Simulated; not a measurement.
# O10Sr2CsTa3, a composed functional: a self-consistent calculation at fixed positions

Program: an electronic-structure code (development build), plane waves with its own PAW datasets. The cell is strained, with displaced atoms. It was generated, and needn't be a real material.

## Input

Lengths are in Å, energies in eV and positions fractional. Keys for the starting density, mixing and convergence are left out.

```yaml
crystal:
  lattice:
    - [3.99427143, -0.03490072, -0.03699044]
    - [-0.03490072, 3.98338082, -0.02846622]
    - [-0.14739159, -0.11342609, 16.07468969]
  atoms:
    - { symbol: O, position: [0.99240565, 0.50379827, 0.25511204] }
    - { symbol: O, position: [0.49969357, 0.99820526, 0.25647006] }
    - { symbol: O, position: [0.98843934, 0.49778054, 0.74006433] }
    - { symbol: O, position: [0.49915158, 0.99678294, 0.74292315] }
    - { symbol: Sr, position: [0.5021712, 0.49849056, 0.14681788] }
    - { symbol: Sr, position: [0.50259204, 0.49874284, 0.85625905] }
    - { symbol: O, position: [0.00784697, 0.00161325, 0.396209] }
    - { symbol: O, position: [0.99873531, 0.00442876, 0.60460271] }
    - { symbol: Cs, position: [0.49170644, 0.50330291, 0.500761] }
    - { symbol: Ta, position: [0.9980193, 0.00355157, 0.28065875] }
    - { symbol: Ta, position: [0.00589486, 0.0048458, 0.71836408] }
    - { symbol: O, position: [0.99639545, 0.99482037, 0.12673309] }
    - { symbol: O, position: [0.99342616, 0.01392078, 0.87046255] }
    - { symbol: O, position: [0.00660672, 0.50287187, 0.998582] }
    - { symbol: O, position: [0.50653667, 0.98985542, 0.99882342] }
    - { symbol: Ta, position: [0.00355067, 0.00561102, 0.99802255] }
kpoints:
  mp_grid: { grid: [5, 5, 2], shift: [0.0, 0.5, 0.5] }
magnetization:
  spin_polarized: false
scf:
  occupations: { method: gaussian, width: 0.0407 }
  lower_state_search: "off"
hamiltonian:
  pseudopotentials: { kind: paw }
  xc: { exchange: { rpbe: 0.5, slater: 0.5 }, correlation: pbe }
basis:
  ecutwfc: 420
```

## Result

- Free energy: -47430.5608 eV per cell, -2964.4101 eV per atom (its zero depends on the PAW datasets)
- Energy extrapolated to zero smearing: -47430.5608 eV per cell
- Valence electrons: 128
- k-points at the start of the run: 25
- Spin: not polarised

Electrons near each atom are the smooth valence density's integral over a sphere (radii in Å: O 0.95, Sr 1.40, Cs 1.40, Ta 1.40). The spheres may overlap, only waves up to 11 Å⁻¹ are summed, and the values aren't ionic charges.

| Atom | Electrons |
|---|---|
| O 1 | 5.73 |
| O 2 | 5.72 |
| O 3 | 5.73 |
| O 4 | 5.72 |
| Sr 5 | 8.02 |
| Sr 6 | 8.01 |
| O 7 | 5.62 |
| O 8 | 5.65 |
| Cs 9 | 6.68 |
| Ta 10 | 11.69 |
| Ta 11 | 11.80 |
| O 12 | 5.62 |
| O 13 | 5.63 |
| O 14 | 5.75 |
| O 15 | 5.74 |
| Ta 16 | 11.74 |

Long-wave Fourier components of the smooth valence density, as the integral over the cell of the density times exp(-iG·r), in electrons:

| h k l | d, Å | Re | Im |
|---|---|---|---|
| 0 0 1 | 16.071 | 20.5 | 0.26 |
| 0 0 2 | 8.036 | -15.6 | -0.09 |
| 0 0 3 | 5.357 | 11.2 | 1.02 |
| 0 0 4 | 4.018 | 25.4 | 1.67 |
| 1 0 0 | 3.993 | 28.8 | 0.26 |
| 0 1 0 | 3.983 | 28.8 | -0.59 |
| 1 0 -1 | 3.893 | 1.05 | 0.36 |
| 0 1 -1 | 3.879 | 0.43 | -0.20 |
| 1 0 1 | 3.859 | 1.11 | 0.79 |
| 0 1 1 | 3.853 | 1.86 | 0.22 |
| 1 0 -2 | 3.603 | -5.53 | -0.68 |
| 0 1 -2 | 3.589 | -5.97 | 0.09 |
| 1 0 2 | 3.550 | -5.31 | -1.07 |
| 0 1 2 | 3.548 | -4.95 | 0.68 |

This state isn't known to be the ground state.
